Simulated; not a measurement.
# Au3Ca3La3, PBE: a self-consistent calculation at fixed positions

Program: an electronic-structure code (development build), plane waves with its own PAW datasets. The cell is a known structure type with other elements put in, then strained and with its atoms displaced. It was generated, and needn't be a real material.

## Input

Lengths are in Å, energies in eV and positions fractional. Keys for the starting density, mixing and convergence are left out.

```yaml
crystal:
  lattice:
    - [7.632251, 0.004945, 0.00058]
    - [-3.811843, 6.613414, 0.046121]
    - [0.000324, 0.029926, 4.346185]
  atoms:
    - { symbol: Au, position: [0.035238, 0.050793, 0.542614] }
    - { symbol: Ca, position: [0.261831, 0.002808, 0.012135] }
    - { symbol: Ca, position: [0.774204, 0.758928, 0.955804] }
    - { symbol: Ca, position: [0.982752, 0.258787, 0.001341] }
    - { symbol: Au, position: [0.359912, 0.657431, 0.004908] }
    - { symbol: Au, position: [0.675792, 0.343031, 0.983783] }
    - { symbol: La, position: [0.573325, 0.983337, 0.553711] }
    - { symbol: La, position: [0.431548, 0.430677, 0.492029] }
    - { symbol: La, position: [0.004013, 0.558987, 0.507101] }
kpoints:
  mp_grid: { grid: [3, 3, 4], shift: [0.5, 0.0, 0.0] }
magnetization:
  spin_polarized: false
scf:
  occupations: { method: methfessel_paxton, width: 0.0186 }
  lower_state_search: "off"
hamiltonian:
  pseudopotentials: { kind: paw }
  xc: pbe
basis:
  ecutwfc: 420
```

## Result

- Free energy: -63651.1242 eV per cell, -7072.3471 eV per atom (its zero depends on the PAW datasets)
- Energy extrapolated to zero smearing: -63651.1241 eV per cell
- Valence electrons: 120
- k-points at the start of the run: 19
- Spin: not polarised

Electrons near each atom are the smooth valence density's integral over a sphere (radii in Å: Au 1.40, Ca 1.40, La 1.40). The spheres may overlap, only waves up to 11 Å⁻¹ are summed, and the values aren't ionic charges.

| Atom | Electrons |
|---|---|
| Au 1 | 18.01 |
| Ca 2 | 8.66 |
| Ca 3 | 8.70 |
| Ca 4 | 8.79 |
| Au 5 | 18.04 |
| Au 6 | 18.04 |
| La 7 | 8.33 |
| La 8 | 8.34 |
| La 9 | 8.32 |

Long-wave Fourier components of the smooth valence density, as its integral over the cell times exp(-iG·r), in electrons:

| h k l | d, Å | Re | Im |
|---|---|---|---|
| 0 1 0 | 6.615 | -1.33 | -5.12 |
| 1 0 0 | 6.615 | 0.32 | -0.78 |
| 1 -1 0 | 6.607 | 3.35 | 3.93 |
| 0 0 1 | 4.346 | 17.7 | 8.59 |
| 1 1 0 | 3.821 | 26.1 | -13.9 |
| 1 -2 0 | 3.816 | 27.8 | -2.57 |
| 2 -1 0 | 3.816 | 26.4 | -2.94 |
| 0 1 1 | 3.656 | -15.7 | 7.94 |
| 1 0 1 | 3.644 | -20.5 | 7.38 |
| 1 -1 -1 | 3.642 | -15.2 | -4.40 |
| 1 0 -1 | 3.620 | -12.7 | 2.70 |
| 1 -1 1 | 3.620 | -14.9 | 1.36 |
| 0 1 -1 | 3.609 | -16.5 | -0.63 |
| 0 2 0 | 3.308 | 5.19 | -5.02 |

This state isn't known to be the ground state.
